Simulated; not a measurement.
# Ca16, r2SCAN: a self-consistent calculation at fixed positions

Program: an electronic-structure code (development build), plane waves with its own PAW datasets. The cell is a slab in vacuum. It was generated, and needn't be a real material.

## Input

Lengths are in Å, energies in eV and positions fractional. Keys for the starting density, mixing and convergence are left out.

```yaml
crystal:
  lattice:
    - [3.426942, 0.0, 0.0]
    - [-0.17195, -11.142178, 0.0]
    - [0.0, 0.0, 27.78456285]
  atoms:
    - { symbol: Ca, position: [0.401205, 0.99899, 0.37215757] }
    - { symbol: Ca, position: [0.87696, 0.001663, 0.48126738] }
    - { symbol: Ca, position: [0.394046, 0.989818, 0.58352025] }
    - { symbol: Ca, position: [0.83767, 0.00457, 0.69199177] }
    - { symbol: Ca, position: [0.357776, 0.49973, 0.37375019] }
    - { symbol: Ca, position: [0.904616, 0.496307, 0.48680746] }
    - { symbol: Ca, position: [0.401732, 0.487067, 0.58582862] }
    - { symbol: Ca, position: [0.880353, 0.502227, 0.69407473] }
    - { symbol: Ca, position: [0.444175, 0.754945, 0.30592527] }
    - { symbol: Ca, position: [0.890465, 0.761293, 0.40679391] }
    - { symbol: Ca, position: [0.333392, 0.752578, 0.51672249] }
    - { symbol: Ca, position: [0.882526, 0.763619, 0.62273847] }
    - { symbol: Ca, position: [0.890434, 0.246583, 0.33990783] }
    - { symbol: Ca, position: [0.389183, 0.252661, 0.44409571] }
    - { symbol: Ca, position: [0.930956, 0.250722, 0.5491287] }
    - { symbol: Ca, position: [0.415661, 0.249164, 0.66568802] }
kpoints:
  mp_grid: { grid: [5, 2, 1], shift: [0.0, 0.0, 0.0] }
magnetization:
  spin_polarized: false
scf:
  occupations: { method: fermi_dirac, width: 0.1023 }
  lower_state_search: "off"
hamiltonian:
  pseudopotentials: { kind: paw }
  xc: r2scan
efield:
  axis: 3
  dipole_correction: true
  amplitude: 0.143
basis:
  ecutwfc: 500
```

## Result

- Free energy: -29136.1968 eV per cell, -1821.0123 eV per atom (its zero depends on the PAW datasets)
- Energy extrapolated to zero smearing: -29135.8869 eV per cell
- Valence electrons: 160
- k-points at the start of the run: 6
- Spin: not polarised

Electrons near each atom are the smooth valence density's integral over a sphere (radii in Å: Ca 1.40). The spheres may overlap, only waves up to 11 Å⁻¹ are summed, and the values aren't ionic charges.

| Atom | Electrons |
|---|---|
| Ca 1 | 8.52 |
| Ca 2 | 8.55 |
| Ca 3 | 8.58 |
| Ca 4 | 8.45 |
| Ca 5 | 8.47 |
| Ca 6 | 8.55 |
| Ca 7 | 8.55 |
| Ca 8 | 8.42 |
| Ca 9 | 8.43 |
| Ca 10 | 8.57 |
| Ca 11 | 8.55 |
| Ca 12 | 8.50 |
| Ca 13 | 8.47 |
| Ca 14 | 8.56 |
| Ca 15 | 8.55 |
| Ca 16 | 8.49 |

Long-wave Fourier components of the smooth valence density, as its integral over the cell times exp(-iG·r), in electrons:

| h k l | d, Å | Re | Im |
|---|---|---|---|
| 0 0 1 | 27.785 | -115 | 5.33 |
| 0 0 2 | 13.892 | 25.8 | -1.98 |
| 0 1 0 | 11.142 | 2.01 | -0.71 |
| 0 1 1 | 10.342 | 5.08 | 0.19 |
| 0 1 -1 | 10.342 | -7.94 | 1.58 |
| 0 0 3 | 9.261 | 28.0 | -4.73 |
| 0 1 2 | 8.692 | -2.60 | 0.12 |
| 0 1 -2 | 8.692 | 2.65 | -1.07 |
| 0 1 3 | 7.122 | -5.07 | -0.94 |
| 0 1 -3 | 7.122 | 7.65 | -0.58 |
| 0 0 4 | 6.946 | -19.6 | 3.06 |
| 0 1 4 | 5.894 | 5.71 | 0.47 |
| 0 1 -4 | 5.894 | -8.89 | -0.32 |
| 0 2 0 | 5.571 | 0.03 | 5.26 |

This state isn't known to be the ground state.
